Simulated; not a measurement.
# NS2Cl6Sb, BLYP: a self-consistent calculation at fixed positions

Program: an electronic-structure code (development build), plane waves with its own PAW datasets. The cell is strained, with displaced atoms. It was generated, and needn't be a real material.

## Input

Lengths are in Å, energies in eV and positions fractional. Keys for the starting density, mixing and convergence are left out.

```yaml
crystal:
  lattice:
    - [-0.013075, 0.025846, 7.280207]
    - [4.763377, -4.024988, 3.616926]
    - [4.818625, 4.074156, -3.634123]
  atoms:
    - { symbol: "N", position: [0.99576, 0.503357, 0.50515] }
    - { symbol: S, position: [0.178619, 0.316542, 0.683351] }
    - { symbol: S, position: [0.828085, 0.685974, 0.327473] }
    - { symbol: Cl, position: [0.297095, 0.70183, 0.294303] }
    - { symbol: Cl, position: [0.706207, 0.296394, 0.70626] }
    - { symbol: Sb, position: [0.008739, 0.995271, 0.002098] }
    - { symbol: Cl, position: [0.24157, 0.180441, 0.188341] }
    - { symbol: Cl, position: [0.241302, 0.817959, 0.821395] }
    - { symbol: Cl, position: [0.765387, 0.173209, 0.176835] }
    - { symbol: Cl, position: [0.765553, 0.819734, 0.824531] }
kpoints:
  mp_grid: { grid: [4, 3, 3], shift: [0.5, 0.5, 0.5] }
magnetization:
  spin_polarized: false
scf:
  occupations: { method: fermi_dirac, width: 0.0426 }
  lower_state_search: "off"
hamiltonian:
  pseudopotentials: { kind: paw }
  xc: blyp
basis:
  ecutwfc: 420
```

## Result

- Free energy: -15210.3429 eV per cell, -1521.0343 eV per atom (its zero depends on the PAW datasets)
- Energy extrapolated to zero smearing: -15210.3429 eV per cell
- Valence electrons: 74
- k-points at the start of the run: 18
- Spin: not polarised

Electrons near each atom are the smooth valence density's integral over a sphere (radii in Å: N 1.02, S 1.32, Cl 1.28, Sb 1.40). The spheres may overlap, only waves up to 11 Å⁻¹ are summed, and the values aren't ionic charges.

| Atom | Electrons |
|---|---|
| N 1 | 5.49 |
| S 2 | 5.86 |
| S 3 | 5.92 |
| Cl 4 | 6.20 |
| Cl 5 | 6.18 |
| Sb 6 | 13.10 |
| Cl 7 | 6.17 |
| Cl 8 | 6.18 |
| Cl 9 | 6.18 |
| Cl 10 | 6.18 |

Long-wave Fourier components of the smooth valence density, as its integral over the cell times exp(-iG·r), in electrons:

| h k l | d, Å | Re | Im |
|---|---|---|---|
| 0 0 1 | 6.229 | 11.0 | -0.04 |
| 0 1 0 | 6.165 | 11.2 | 0.59 |
| 1 0 -1 | 5.807 | 11.4 | -0.53 |
| 1 1 0 | 5.787 | 11.2 | 0.18 |
| 1 0 0 | 5.441 | 19.0 | -0.61 |
| 1 1 -1 | 5.403 | 18.4 | 0.08 |
| 0 1 1 | 4.791 | 20.9 | -0.28 |
| 0 1 -1 | 4.062 | 20.7 | 0.93 |
| 2 1 -1 | 3.640 | 11.2 | -0.42 |
| 1 1 1 | 3.603 | 13.8 | -0.13 |
| 1 0 -2 | 3.602 | 12.8 | 0.78 |
| 1 -1 -1 | 3.588 | 12.5 | 0.18 |
| 1 2 0 | 3.567 | 12.4 | 0.28 |
| 1 0 1 | 3.344 | 2.79 | -0.39 |

This state isn't known to be the ground state.
